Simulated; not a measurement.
# Pr2B7Ge3, RPBE: a self-consistent calculation at fixed positions

Program: an electronic-structure code (development build), plane waves with its own PAW datasets. The cell is a crystal's, with a point defect. It was generated, and needn't be a real material.

## Input

Lengths are in Å, energies in eV and positions fractional. Keys for the starting density, mixing and convergence are left out.

```yaml
crystal:
  lattice:
    - [-0.006464, 5.286273, -0.029992]
    - [5.321671, -0.006464, 0.189983]
    - [2.451652, 2.672417, -5.695373]
  atoms:
    - { symbol: Pr, position: [0.500927, 0.490837, 0.985825] }
    - { symbol: Pr, position: [0.255528, 0.772469, 0.479543] }
    - { symbol: B, position: [0.246243, 0.366812, 0.836247] }
    - { symbol: B, position: [0.065593, 0.159324, 0.342599] }
    - { symbol: Ge, position: [0.915349, 0.810419, 0.851754] }
    - { symbol: B, position: [0.551247, 0.493204, 0.344842] }
    - { symbol: B, position: [0.470817, 0.924456, 0.666905] }
    - { symbol: B, position: [0.650045, 0.061686, 0.182371] }
    - { symbol: B, position: [0.818232, 0.413428, 0.666874] }
    - { symbol: B, position: [0.210098, 0.758863, 0.155603] }
    - { symbol: Ge, position: [0.008961, 0.989477, 0.003775] }
    - { symbol: Ge, position: [0.757212, 0.251951, 0.503389] }
kpoints:
  mp_grid: { grid: [4, 4, 3], shift: [0.0, 0.5, 0.5] }
magnetization:
  spin_polarized: false
scf:
  occupations: { method: fermi_dirac }
  lower_state_search: "off"
hamiltonian:
  pseudopotentials: { kind: paw }
  xc: rpbe
basis:
  ecutwfc: 420
```

## Result

- Free energy: -27863.2654 eV per cell, -2321.9388 eV per atom (its zero depends on the PAW datasets)
- Energy extrapolated to zero smearing: -27862.9971 eV per cell
- Valence electrons: 89
- k-points at the start of the run: 24
- Spin: not polarised

Electrons near each atom are the smooth valence density's integral over a sphere (radii in Å: Pr 1.40, B 1.15, Ge 1.40). The spheres may overlap, only waves up to 11 Å⁻¹ are summed, and the values aren't ionic charges.

| Atom | Electrons |
|---|---|
| Pr 1 | 11.11 |
| Pr 2 | 11.18 |
| B 3 | 2.64 |
| B 4 | 2.91 |
| Ge 5 | 14.12 |
| B 6 | 2.61 |
| B 7 | 2.63 |
| B 8 | 2.72 |
| B 9 | 2.99 |
| B 10 | 2.78 |
| Ge 11 | 14.52 |
| Ge 12 | 14.29 |

Long-wave Fourier components of the smooth valence density, as its integral over the cell times exp(-iG·r), in electrons:

| h k l | d, Å | Re | Im |
|---|---|---|---|
| 0 0 1 | 5.764 | 5.90 | 7.54 |
| 0 1 0 | 4.960 | 7.89 | 6.30 |
| 1 0 1 | 4.825 | 2.88 | 4.83 |
| 1 0 0 | 4.785 | 11.0 | 6.92 |
| 0 1 1 | 4.699 | -1.45 | 10.7 |
| 1 -1 0 | 3.750 | 6.48 | -7.33 |
| 1 1 1 | 3.743 | -8.51 | 6.47 |
| 1 -1 1 | 3.231 | 41.2 | 1.72 |
| 0 1 -1 | 3.224 | 11.7 | 10.4 |
| 1 1 0 | 3.202 | 31.4 | 6.98 |
| 1 0 2 | 3.125 | 1.65 | 9.76 |
| 1 0 -1 | 3.092 | 14.1 | -9.03 |
| 1 1 2 | 3.080 | 22.4 | -3.09 |
| 1 -1 -1 | 3.063 | 29.8 | -10.1 |

This state isn't known to be the ground state.
